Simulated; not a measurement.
# Al15N16, r2SCAN: a self-consistent calculation at fixed positions

Program: an electronic-structure code (development build), plane waves with its own PAW datasets. The cell is a crystal's, with a point defect. It was generated, and needn't be a real material.

## Input

Lengths are in Å, energies in eV and positions fractional. Keys for the starting density, mixing and convergence are left out.

```yaml
crystal:
  lattice:
    - [6.30938349, 0.0, 0.0]
    - [-3.15469174, 5.46408638, 0.0]
    - [0.0, 0.0, 10.18965433]
  atoms:
    - { symbol: Al, position: [0.166666667, 0.833333333, 0.5] }
    - { symbol: Al, position: [0.166666667, 0.333333333, 0.0] }
    - { symbol: Al, position: [0.166666667, 0.333333333, 0.5] }
    - { symbol: Al, position: [0.666666667, 0.833333333, 0.0] }
    - { symbol: Al, position: [0.666666667, 0.833333333, 0.5] }
    - { symbol: Al, position: [0.666666667, 0.333333333, 0.0] }
    - { symbol: Al, position: [0.666666667, 0.333333333, 0.5] }
    - { symbol: Al, position: [0.333333333, 0.666666667, 0.25] }
    - { symbol: Al, position: [0.333333333, 0.666666667, 0.75] }
    - { symbol: Al, position: [0.333333333, 0.166666667, 0.25] }
    - { symbol: Al, position: [0.333333333, 0.166666667, 0.75] }
    - { symbol: Al, position: [0.833333333, 0.666666667, 0.25] }
    - { symbol: Al, position: [0.833333333, 0.666666667, 0.75] }
    - { symbol: Al, position: [0.833333333, 0.166666667, 0.25] }
    - { symbol: Al, position: [0.833333333, 0.166666667, 0.75] }
    - { symbol: "N", position: [0.166666667, 0.833333333, 0.1895], spin: 0.25 }
    - { symbol: "N", position: [0.166666667, 0.833333333, 0.6895] }
    - { symbol: "N", position: [0.166666667, 0.333333333, 0.1895] }
    - { symbol: "N", position: [0.166666667, 0.333333333, 0.6895] }
    - { symbol: "N", position: [0.666666667, 0.833333333, 0.1895] }
    - { symbol: "N", position: [0.666666667, 0.833333333, 0.6895] }
    - { symbol: "N", position: [0.666666667, 0.333333333, 0.1895] }
    - { symbol: "N", position: [0.666666667, 0.333333333, 0.6895] }
    - { symbol: "N", position: [0.333333333, 0.666666667, 0.4395] }
    - { symbol: "N", position: [0.333333333, 0.666666667, 0.9395], spin: 0.25 }
    - { symbol: "N", position: [0.333333333, 0.166666667, 0.4395] }
    - { symbol: "N", position: [0.333333333, 0.166666667, 0.9395], spin: 0.25 }
    - { symbol: "N", position: [0.833333333, 0.666666667, 0.4395] }
    - { symbol: "N", position: [0.833333333, 0.666666667, 0.9395], spin: 0.25 }
    - { symbol: "N", position: [0.833333333, 0.166666667, 0.4395] }
    - { symbol: "N", position: [0.833333333, 0.166666667, 0.9395] }
kpoints:
  mp_grid: { grid: [4, 4, 2], shift: [0.0, 0.0, 0.0] }
magnetization:
  spin_polarized: true
scf:
  occupations: { method: fermi_dirac }
hamiltonian:
  pseudopotentials: { kind: paw }
  xc: r2scan
basis:
  ecutwfc: 500
total_charge: -2
```

## Result

- Free energy: -14290.2426 eV per cell, -460.9756 eV per atom (its zero depends on the PAW datasets)
- Energy extrapolated to zero smearing: -14290.2093 eV per cell
- Valence electrons: 127
- k-points at the start of the run: 8
- Spin: collinear
- Total spin moment of the cell: about 1.0 μB

Electrons near each atom are the smooth valence density's integral over a sphere (radii in Å: Al 1.40, N 1.02). The spheres may overlap, only waves up to 11 Å⁻¹ are summed, and the values aren't ionic charges. The spin moments are the program's own, from other spheres that don't overlap.

| Atom | Electrons | Spin moment, μB |
|---|---|---|
| Al 1 | 3.23 | 0.00 |
| Al 2 | 3.21 | 0.00 |
| Al 3 | 3.24 | 0.00 |
| Al 4 | 3.21 | 0.00 |
| Al 5 | 3.24 | 0.00 |
| Al 6 | 3.21 | 0.00 |
| Al 7 | 3.24 | 0.00 |
| Al 8 | 3.24 | 0.00 |
| Al 9 | 3.22 | 0.00 |
| Al 10 | 3.24 | 0.00 |
| Al 11 | 3.22 | 0.00 |
| Al 12 | 3.24 | 0.00 |
| Al 13 | 3.22 | 0.00 |
| Al 14 | 3.23 | 0.00 |
| Al 15 | 3.22 | 0.00 |
| N 16 | 5.00 | 0.02 |
| N 17 | 5.17 | 0.00 |
| N 18 | 5.17 | 0.00 |
| N 19 | 5.18 | 0.00 |
| N 20 | 5.17 | 0.00 |
| N 21 | 5.18 | 0.00 |
| N 22 | 5.17 | 0.00 |
| N 23 | 5.18 | 0.00 |
| N 24 | 5.18 | 0.00 |
| N 25 | 4.95 | 0.27 |
| N 26 | 5.18 | 0.00 |
| N 27 | 4.95 | 0.27 |
| N 28 | 5.18 | 0.00 |
| N 29 | 4.95 | 0.27 |
| N 30 | 5.18 | 0.00 |
| N 31 | 5.18 | 0.00 |

Long-wave Fourier components of the smooth valence density, as its integral over the cell times exp(-iG·r), in electrons:

| h k l | d, Å | Re | Im |
|---|---|---|---|
| 0 0 1 | 10.190 | -2.25 | -0.04 |
| 0 1 0 | 5.464 | -0.81 | -1.24 |
| 1 0 0 | 5.464 | -0.81 | 1.24 |
| 1 -1 0 | 5.464 | 0.81 | 1.24 |
| 0 0 2 | 5.095 | -1.49 | 0.08 |
| 1 0 1 | 4.815 | -0.82 | 1.06 |
| 1 0 -1 | 4.815 | -0.62 | 1.26 |
| 0 1 1 | 4.815 | -0.62 | -1.26 |
| 0 1 -1 | 4.815 | -0.82 | -1.06 |
| 1 -1 1 | 4.815 | 0.62 | 1.26 |
| 1 -1 -1 | 4.815 | 0.82 | 1.06 |
| 1 0 2 | 3.726 | -0.52 | 0.73 |
| 1 0 -2 | 3.726 | -0.48 | 0.87 |
| 0 1 2 | 3.726 | -0.48 | -0.87 |

This state isn't known to be the ground state.
